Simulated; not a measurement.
# In2HoCr2, PBE +U: a self-consistent calculation at fixed positions

Program: an electronic-structure code (development build), plane waves with its own PAW datasets. The cell is a known structure type with other elements put in, then strained and with its atoms displaced. It was generated, and needn't be a real material.

## Input

Lengths are in Å, energies in eV and positions fractional. Keys for the starting density, mixing and convergence are left out.

```yaml
crystal:
  lattice:
    - [-0.126575, 4.169598, 0.065864]
    - [4.176277, -0.126575, 0.072034]
    - [1.926733, 1.931798, -5.639195]
  atoms:
    - { symbol: In, position: [0.385879, 0.401486, 0.232081], spin: 0.0 }
    - { symbol: In, position: [0.660154, 0.559886, 0.795134], spin: 0.0 }
    - { symbol: Ho, position: [0.985383, 0.041833, 0.999473], spin: 4.0 }
    - { symbol: Cr, position: [0.741689, 0.277586, 0.49238], spin: 3.0 }
    - { symbol: Cr, position: [0.244439, 0.714354, 0.483945], spin: 3.0 }
kpoints:
  mp_grid: { grid: [5, 5, 3], shift: [0.5, 0.5, 0.0] }
magnetization:
  spin_polarized: true
scf:
  occupations: { method: cold, width: 0.0889 }
hamiltonian:
  pseudopotentials: { kind: paw }
  xc: pbe
  hubbard:
    projectors: all-electron-ortho-atomic
    sites:
      - { species: Cr, l: d, u_eff: 5.19 }
      - { species: Ho, l: f, u_eff: 6.91 }
basis:
  ecutwfc: 420
```

## Result

- Free energy: -29262.6360 eV per cell, -5852.5272 eV per atom (its zero depends on the PAW datasets)
- Energy extrapolated to zero smearing: -29262.6367 eV per cell
- Valence electrons: 75
- k-points at the start of the run: 38
- Spin: collinear
- Total spin moment of the cell: about 4.6 μB

Electrons near each atom are the smooth valence density's integral over a sphere (radii in Å: In 1.40, Ho 1.40, Cr 1.40). The spheres may overlap, only waves up to 11 Å⁻¹ are summed, and the values aren't ionic charges. The spin moments are the program's own, from other spheres that don't overlap.

| Atom | Electrons | Spin moment, μB |
|---|---|---|
| In 1 | 12.05 | 0.01 |
| In 2 | 11.93 | 0.02 |
| Ho 3 | 18.79 | 4.11 |
| Cr 4 | 13.38 | 3.81 |
| Cr 5 | 13.42 | -3.61 |

Long-wave Fourier components of the smooth valence density, as its integral over the cell times exp(-iG·r), in electrons:

| h k l | d, Å | Re | Im |
|---|---|---|---|
| 0 0 1 | 5.703 | -2.26 | -2.14 |
| 0 1 0 | 3.961 | -5.40 | -6.20 |
| 1 0 0 | 3.952 | 3.50 | 3.19 |
| 0 1 1 | 3.871 | 8.15 | -3.96 |
| 1 0 1 | 3.869 | -0.50 | 5.12 |
| 1 -1 0 | 3.040 | 7.74 | 0.57 |
| 0 1 -1 | 2.861 | 19.7 | -2.67 |
| 1 1 1 | 2.859 | 9.33 | -6.26 |
| 1 0 -1 | 2.855 | 22.3 | 0.56 |
| 0 0 2 | 2.852 | 17.8 | 5.08 |
| 1 0 2 | 2.762 | 17.3 | 0.04 |
| 0 1 2 | 2.760 | 16.5 | -4.44 |
| 1 -1 1 | 2.685 | 35.4 | 3.37 |
| 1 -1 -1 | 2.681 | 26.2 | 3.68 |

This state isn't known to be the ground state. An open f shell has many self-consistent states, and a run often ends in a higher one.
